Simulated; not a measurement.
# Ru8Nd4, r2SCAN: a self-consistent calculation at fixed positions

Program: an electronic-structure code (development build), plane waves with its own PAW datasets. The cell matches entry 1538953 of the Crystallography Open Database, at 1.037 times its volume per atom.

## Input

Lengths are in Å, energies in eV and positions fractional. Keys for the starting density, mixing and convergence are left out.

```yaml
crystal:
  lattice:
    - [3.84986796, 7.69973592, 3.84986796]
    - [3.84986796, 0.0, 3.84986796]
    - [-3.84986796, 0.0, 3.84986796]
  atoms:
    - { symbol: Ru, position: [0.125, 0.625, 0.5], spin: 2.0 }
    - { symbol: Ru, position: [0.625, 0.625, 0.0], spin: 2.0 }
    - { symbol: Ru, position: [0.375, 0.625, 0.75], spin: 2.0 }
    - { symbol: Ru, position: [0.875, 0.625, 0.25], spin: 2.0 }
    - { symbol: Ru, position: [0.375, 0.625, 0.25], spin: 2.0 }
    - { symbol: Ru, position: [0.875, 0.625, 0.75], spin: 2.0 }
    - { symbol: Ru, position: [0.125, 0.125, 0.5], spin: 2.0 }
    - { symbol: Ru, position: [0.625, 0.125, 0.0], spin: 2.0 }
    - { symbol: Nd, position: [0.0, 0.0, 0.0], spin: 3.0 }
    - { symbol: Nd, position: [0.5, 0.0, 0.5], spin: 3.0 }
    - { symbol: Nd, position: [0.25, 0.25, 0.0], spin: 3.0 }
    - { symbol: Nd, position: [0.75, 0.25, 0.5], spin: 3.0 }
kpoints:
  mp_grid: { grid: [3, 4, 4], shift: [0.5, 0.0, 0.0] }
magnetization:
  spin_polarized: true
scf:
  occupations: { method: gaussian, width: 0.1901 }
hamiltonian:
  pseudopotentials: { kind: paw }
  xc: r2scan
basis:
  ecutwfc: 500
```

## Result

- Free energy: -76508.8317 eV per cell, -6375.7360 eV per atom (its zero depends on the PAW datasets)
- Energy extrapolated to zero smearing: -76508.6996 eV per cell
- Valence electrons: 184
- k-points at the start of the run: 26 (the crystal's symmetry wasn't imposed)
- Spin: collinear
- Total spin moment of the cell: about 6.6 μB

Electrons near each atom are the smooth valence density's integral over a sphere (radii in Å: Ru 1.40, Nd 1.40). The spheres may overlap, only waves up to 11 Å⁻¹ are summed, and the values aren't ionic charges. The spin moments are the program's own, from other spheres that don't overlap.

| Atom | Electrons | Spin moment, μB |
|---|---|---|
| Ru 1 | 15.16 | -0.92 |
| Ru 2 | 15.16 | -0.92 |
| Ru 3 | 15.15 | -0.93 |
| Ru 4 | 15.15 | -0.94 |
| Ru 5 | 15.15 | -0.93 |
| Ru 6 | 15.15 | -0.94 |
| Ru 7 | 15.15 | -0.91 |
| Ru 8 | 15.15 | -0.91 |
| Nd 9 | 11.62 | 3.26 |
| Nd 10 | 11.62 | 3.26 |
| Nd 11 | 11.62 | 3.26 |
| Nd 12 | 11.62 | 3.26 |

Long-wave Fourier components of the smooth valence density, as its integral over the cell times exp(-iG·r), in electrons:

| h k l | d, Å | Re | Im |
|---|---|---|---|
| 0 1 0 | 4.445 | -16.5 | 16.5 |
| 1 0 1 | 4.445 | -16.5 | 16.5 |
| 2 1 0 | 4.445 | -16.5 | -16.5 |
| 1 0 -1 | 4.445 | -16.5 | 16.5 |
| 1 -1 1 | 2.722 | 22.6 | 0.00 |
| 0 0 2 | 2.722 | 22.6 | 0.00 |
| 1 -1 -1 | 2.722 | 22.6 | 0.00 |
| 2 2 0 | 2.722 | 22.6 | 0.00 |
| 3 1 1 | 2.722 | 22.6 | 0.00 |
| 3 1 -1 | 2.722 | 22.6 | 0.00 |
| 0 1 2 | 2.322 | 29.2 | -29.2 |
| 0 1 -2 | 2.322 | 29.2 | -29.2 |
| 1 2 1 | 2.322 | 29.3 | 29.3 |
| 1 2 -1 | 2.322 | 29.3 | 29.3 |

This state isn't known to be the ground state. An open f shell has many self-consistent states, and a run often ends in a higher one.
